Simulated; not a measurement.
# Cl4Ru, a composed functional: a self-consistent calculation at fixed positions

Program: an electronic-structure code (development build), plane waves with its own PAW datasets. The cell is a known structure type with other elements put in, at an estimated volume. It was generated, and needn't be a real material.

## Input

Lengths are in Å, energies in eV and positions fractional. Keys for the starting density, mixing and convergence are left out.

```yaml
crystal:
  lattice:
    - [3.921167, 4.117497, 0.0]
    - [3.921167, -4.117497, 0.0]
    - [0.0, 0.0, -3.521088]
  atoms:
    - { symbol: Cl, position: [0.1894, 0.8106, 0.5] }
    - { symbol: Cl, position: [0.8106, 0.1894, 0.5] }
    - { symbol: Ru, position: [0.0, 0.0, 0.0], spin: 2.0 }
    - { symbol: Cl, position: [0.2852, 0.2852, 0.0] }
    - { symbol: Cl, position: [0.7148, 0.7148, 0.0] }
kpoints:
  mp_grid: { grid: [3, 3, 5], shift: [0, 0, 0] }
magnetization:
  spin_polarized: true
scf:
  occupations: { method: fermi_dirac }
hamiltonian:
  pseudopotentials: { kind: paw }
  xc:
    exchange: pbe
    correlation: pbe
    exx: { coeff: 0.243, omega: 0.208 }
basis:
  ecutwfc: 420
```

## Result

- Free energy: -10203.5609 eV per cell, -2040.7122 eV per atom (its zero depends on the PAW datasets)
- Energy extrapolated to zero smearing: -10203.5609 eV per cell
- Valence electrons: 44
- k-points at the start of the run: 12
- Spin: collinear
- Total spin moment of the cell: about 2.0 μB

Electrons near each atom are the smooth valence density's integral over a sphere (radii in Å: Cl 1.28, Ru 1.40). The spheres may overlap, only waves up to 11 Å⁻¹ are summed, and the values aren't ionic charges. The spin moments are the program's own, from other spheres that don't overlap.

| Atom | Electrons | Spin moment, μB |
|---|---|---|
| Cl 1 | 6.28 | 0.01 |
| Cl 2 | 6.28 | 0.01 |
| Ru 3 | 15.25 | 1.23 |
| Cl 4 | 6.24 | 0.18 |
| Cl 5 | 6.24 | 0.18 |

Long-wave Fourier components of the smooth valence density, as the integral over the cell of the density times exp(-iG·r), in electrons:

| h k l | d, Å | Re | Im |
|---|---|---|---|
| 0 1 0 | 5.679 | 15.2 | 0.00 |
| 1 0 0 | 5.679 | 15.2 | 0.00 |
| 1 -1 0 | 4.117 | 14.5 | 0.00 |
| 1 1 0 | 3.921 | 12.1 | 0.00 |
| 0 0 1 | 3.521 | 10.6 | 0.00 |
| 0 1 1 | 2.993 | 5.40 | 0.00 |
| 0 1 -1 | 2.993 | 5.40 | 0.00 |
| 1 0 1 | 2.993 | 5.40 | 0.00 |
| 1 0 -1 | 2.993 | 5.40 | 0.00 |
| 0 2 0 | 2.840 | -1.33 | 0.00 |
| 2 0 0 | 2.840 | -1.33 | 0.00 |
| 1 -1 1 | 2.676 | 18.4 | 0.00 |
| 1 -1 -1 | 2.676 | 18.4 | 0.00 |
| 1 1 1 | 2.620 | -2.35 | 0.00 |

This state isn't known to be the ground state.
